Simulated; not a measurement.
# Co3B2Ce, PBE: a self-consistent calculation at fixed positions

Program: an electronic-structure code (development build), plane waves with its own PAW datasets. The cell is strained, with displaced atoms. It was generated, and needn't be a real material.

## Input

Lengths are in Å, energies in eV and positions fractional. Keys for the starting density, mixing and convergence are left out.

```yaml
crystal:
  lattice:
    - [5.28451036, -0.0915113, 0.08774339]
    - [-2.7215062, 4.32680579, -0.02839222]
    - [0.05267031, 0.01072945, 3.12834142]
  atoms:
    - { symbol: Co, position: [0.51981155, 0.01892072, 0.46507975] }
    - { symbol: Co, position: [0.478722, 0.47204708, 0.49853209] }
    - { symbol: Co, position: [0.99273138, 0.49651151, 0.50807339] }
    - { symbol: B, position: [0.32327863, 0.68110153, 0.99728278] }
    - { symbol: B, position: [0.64762923, 0.326811, 0.02040031] }
    - { symbol: Ce, position: [0.99165025, 0.0025317, 0.01684734] }
kpoints:
  mp_grid: { grid: [4, 4, 6], shift: [0.0, 0.0, 0.0] }
magnetization:
  spin_polarized: false
scf:
  occupations: { method: fermi_dirac }
  lower_state_search: "off"
hamiltonian:
  pseudopotentials: { kind: paw }
  xc: pbe
basis:
  ecutwfc: 420
```

## Result

- Free energy: -22268.2431 eV per cell, -3711.3739 eV per atom (its zero depends on the PAW datasets)
- Energy extrapolated to zero smearing: -22268.1722 eV per cell
- Valence electrons: 69
- k-points at the start of the run: 52
- Spin: not polarised

Electrons near each atom are the smooth valence density's integral over a sphere (radii in Å: Co 1.39, B 1.15, Ce 1.40). The spheres may overlap, only waves up to 11 Å⁻¹ are summed, and the values aren't ionic charges.

| Atom | Electrons |
|---|---|
| Co 1 | 17.37 |
| Co 2 | 17.10 |
| Co 3 | 17.15 |
| B 4 | 2.82 |
| B 5 | 3.01 |
| Ce 6 | 9.51 |

Long-wave Fourier components of the smooth valence density, as its integral over the cell times exp(-iG·r), in electrons:

| h k l | d, Å | Re | Im |
|---|---|---|---|
| 1 -1 0 | 4.567 | -9.40 | -0.63 |
| 1 0 0 | 4.423 | -9.15 | 0.72 |
| 0 1 0 | 4.279 | -8.92 | -4.69 |
| 0 0 1 | 3.127 | -30.5 | -3.01 |
| 2 -1 0 | 2.640 | -6.27 | -2.51 |
| 1 -1 1 | 2.611 | 13.6 | 2.36 |
| 1 0 1 | 2.593 | 13.9 | 2.66 |
| 1 -1 -1 | 2.551 | 13.5 | -0.75 |
| 1 -2 0 | 2.548 | -6.03 | 1.78 |
| 0 1 1 | 2.534 | 13.4 | 0.29 |
| 1 0 -1 | 2.515 | 12.6 | -3.22 |
| 0 1 -1 | 2.515 | 14.3 | 6.78 |
| 1 1 0 | 2.473 | -6.65 | 5.63 |
| 2 -2 0 | 2.284 | 33.5 | -0.33 |

This state isn't known to be the ground state.
